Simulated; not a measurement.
# Pb2Tl4Hf2Se8, PBE: a self-consistent calculation at fixed positions

Program: an electronic-structure code (development build), plane waves with its own PAW datasets. The cell is a slab in vacuum. It was generated, and needn't be a real material.

## Input

Lengths are in Å, energies in eV and positions fractional. Keys for the starting density, mixing and convergence are left out.

```yaml
crystal:
  lattice:
    - [8.493826, 0.0, 0.0]
    - [-4.232822, 7.996203, 0.0]
    - [0.0, 0.0, 18.827617]
  atoms:
    - { symbol: Pb, position: [0.663834, 0.107553, 0.128036] }
    - { symbol: Pb, position: [0.498911, 0.225123, 0.307309] }
    - { symbol: Tl, position: [0.677338, 0.617635, 0.13727] }
    - { symbol: Tl, position: [0.186031, 0.622586, 0.123838] }
    - { symbol: Tl, position: [0.502168, 0.758547, 0.313294] }
    - { symbol: Tl, position: [0.993462, 0.767252, 0.317517] }
    - { symbol: Hf, position: [0.199688, 0.115496, 0.142482] }
    - { symbol: Hf, position: [0.99793, 0.250145, 0.310016] }
    - { symbol: Se, position: [0.288218, 0.376376, 0.215581] }
    - { symbol: Se, position: [0.002887, 0.82695, 0.051026] }
    - { symbol: Se, position: [0.882081, 0.996576, 0.230087] }
    - { symbol: Se, position: [0.004306, 0.219362, 0.045403] }
    - { symbol: Se, position: [0.48665, 0.257844, 0.05722] }
    - { symbol: Se, position: [0.319399, 0.97013, 0.204772] }
    - { symbol: Se, position: [0.536887, 0.799894, 0.033629] }
    - { symbol: Se, position: [0.861086, 0.406761, 0.228466] }
kpoints:
  mp_grid: { grid: [3, 3, 1], shift: [0.0, 0.0, 0.0] }
magnetization:
  spin_polarized: false
scf:
  occupations: { method: fermi_dirac }
  lower_state_search: "off"
hamiltonian:
  pseudopotentials: { kind: paw }
  xc: pbe
basis:
  ecutwfc: 420
```

## Result

- Free energy: -144787.1694 eV per cell, -9049.1981 eV per atom (its zero depends on the PAW datasets)
- Energy extrapolated to zero smearing: -144786.9541 eV per cell
- Valence electrons: 260
- k-points at the start of the run: 5
- Spin: not polarised

Electrons near each atom are the smooth valence density's integral over a sphere (radii in Å: Pb 1.40, Tl 1.40, Hf 1.40, Se 1.40). The spheres may overlap, only waves up to 11 Å⁻¹ are summed, and the values aren't ionic charges.

| Atom | Electrons |
|---|---|
| Pb 1 | 11.92 |
| Pb 2 | 11.87 |
| Tl 3 | 11.15 |
| Tl 4 | 11.14 |
| Tl 5 | 11.10 |
| Tl 6 | 11.14 |
| Hf 7 | 24.01 |
| Hf 8 | 23.77 |
| Se 9 | 15.04 |
| Se 10 | 14.75 |
| Se 11 | 15.04 |
| Se 12 | 14.76 |
| Se 13 | 14.91 |
| Se 14 | 15.23 |
| Se 15 | 14.71 |
| Se 16 | 14.92 |

Long-wave Fourier components of the smooth valence density, as its integral over the cell times exp(-iG·r), in electrons:

| h k l | d, Å | Re | Im |
|---|---|---|---|
| 0 0 1 | 18.828 | 91.3 | -189 |
| 0 0 2 | 9.414 | -57.1 | -74.3 |
| 0 1 0 | 7.996 | 35.1 | -39.2 |
| 1 0 0 | 7.507 | 23.3 | -16.5 |
| 1 -1 0 | 7.496 | 19.9 | 6.89 |
| 0 1 1 | 7.360 | -16.6 | -26.6 |
| 0 1 -1 | 7.360 | 56.9 | 17.3 |
| 1 0 1 | 6.973 | -18.6 | -33.0 |
| 1 0 -1 | 6.973 | 10.5 | 11.9 |
| 1 -1 1 | 6.964 | 18.4 | -19.3 |
| 1 -1 -1 | 6.964 | 10.4 | 4.63 |
| 0 0 3 | 6.276 | 11.0 | -5.09 |
| 0 1 2 | 6.094 | -7.82 | 9.48 |
| 0 1 -2 | 6.094 | 9.39 | 45.9 |

This state isn't known to be the ground state.
